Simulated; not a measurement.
# Pt4GaInSr4, r2SCAN: a self-consistent calculation at fixed positions

Program: an electronic-structure code (development build), plane waves with its own PAW datasets. The cell is a crystal's, with a point defect. It was generated, and needn't be a real material.

## Input

Lengths are in Å, energies in eV and positions fractional. Keys for the starting density, mixing and convergence are left out.

```yaml
crystal:
  lattice:
    - [4.790536, 2.952156, -0.041582]
    - [4.900729, -3.141049, 0.239319]
    - [1.629813, 0.344326, -7.945651]
  atoms:
    - { symbol: Pt, position: [0.321012, 0.986868, 0.979975] }
    - { symbol: Pt, position: [0.977946, 0.722653, 0.523374] }
    - { symbol: Pt, position: [0.719941, 0.994857, 0.026197] }
    - { symbol: Pt, position: [0.062397, 0.259595, 0.491968] }
    - { symbol: Ga, position: [0.129512, 0.873092, 0.754494] }
    - { symbol: In, position: [0.880339, 0.09154, 0.23492] }
    - { symbol: Sr, position: [0.535265, 0.21372, 0.636021] }
    - { symbol: Sr, position: [0.7799, 0.591687, 0.847899] }
    - { symbol: Sr, position: [0.551979, 0.746951, 0.345183] }
    - { symbol: Sr, position: [0.253622, 0.507307, 0.139863] }
kpoints:
  mp_grid: { grid: [4, 4, 3], shift: [0.5, 0.0, 0.5] }
magnetization:
  spin_polarized: false
scf:
  occupations: { method: fermi_dirac }
  lower_state_search: "off"
hamiltonian:
  pseudopotentials: { kind: paw }
  xc: r2scan
basis:
  ecutwfc: 500
```

## Result

- Free energy: -73775.6059 eV per cell, -7377.5606 eV per atom (its zero depends on the PAW datasets)
- Energy extrapolated to zero smearing: -73775.5319 eV per cell
- Valence electrons: 138
- k-points at the start of the run: 24
- Spin: not polarised

Electrons near each atom are the smooth valence density's integral over a sphere (radii in Å: Pt 1.40, Ga 1.40, In 1.40, Sr 1.40). The spheres may overlap, only waves up to 11 Å⁻¹ are summed, and the values aren't ionic charges.

| Atom | Electrons |
|---|---|
| Pt 1 | 17.26 |
| Pt 2 | 17.13 |
| Pt 3 | 17.44 |
| Pt 4 | 17.00 |
| Ga 5 | 12.08 |
| In 6 | 11.85 |
| Sr 7 | 8.12 |
| Sr 8 | 8.26 |
| Sr 9 | 8.13 |
| Sr 10 | 8.11 |

Long-wave Fourier components of the smooth valence density, as its integral over the cell times exp(-iG·r), in electrons:

| h k l | d, Å | Re | Im |
|---|---|---|---|
| 0 0 1 | 7.952 | 1.23 | 1.15 |
| 0 1 0 | 5.250 | 31.8 | 8.44 |
| 1 0 0 | 4.997 | 22.2 | 0.33 |
| 1 1 0 | 4.761 | -4.87 | 5.21 |
| 1 0 1 | 4.603 | -18.8 | 5.11 |
| 1 1 1 | 4.463 | 4.52 | -1.15 |
| 0 1 1 | 4.426 | 15.7 | 4.69 |
| 0 1 -1 | 4.339 | 32.2 | 4.25 |
| 0 0 2 | 3.976 | 26.2 | -5.33 |
| 1 0 -1 | 3.936 | -33.3 | -0.46 |
| 1 1 -1 | 3.789 | 0.43 | 1.90 |
| 1 0 2 | 3.411 | 3.45 | -4.64 |
| 1 1 2 | 3.372 | -1.30 | -5.40 |
| 0 1 2 | 3.203 | -0.07 | -5.32 |

This state isn't known to be the ground state.
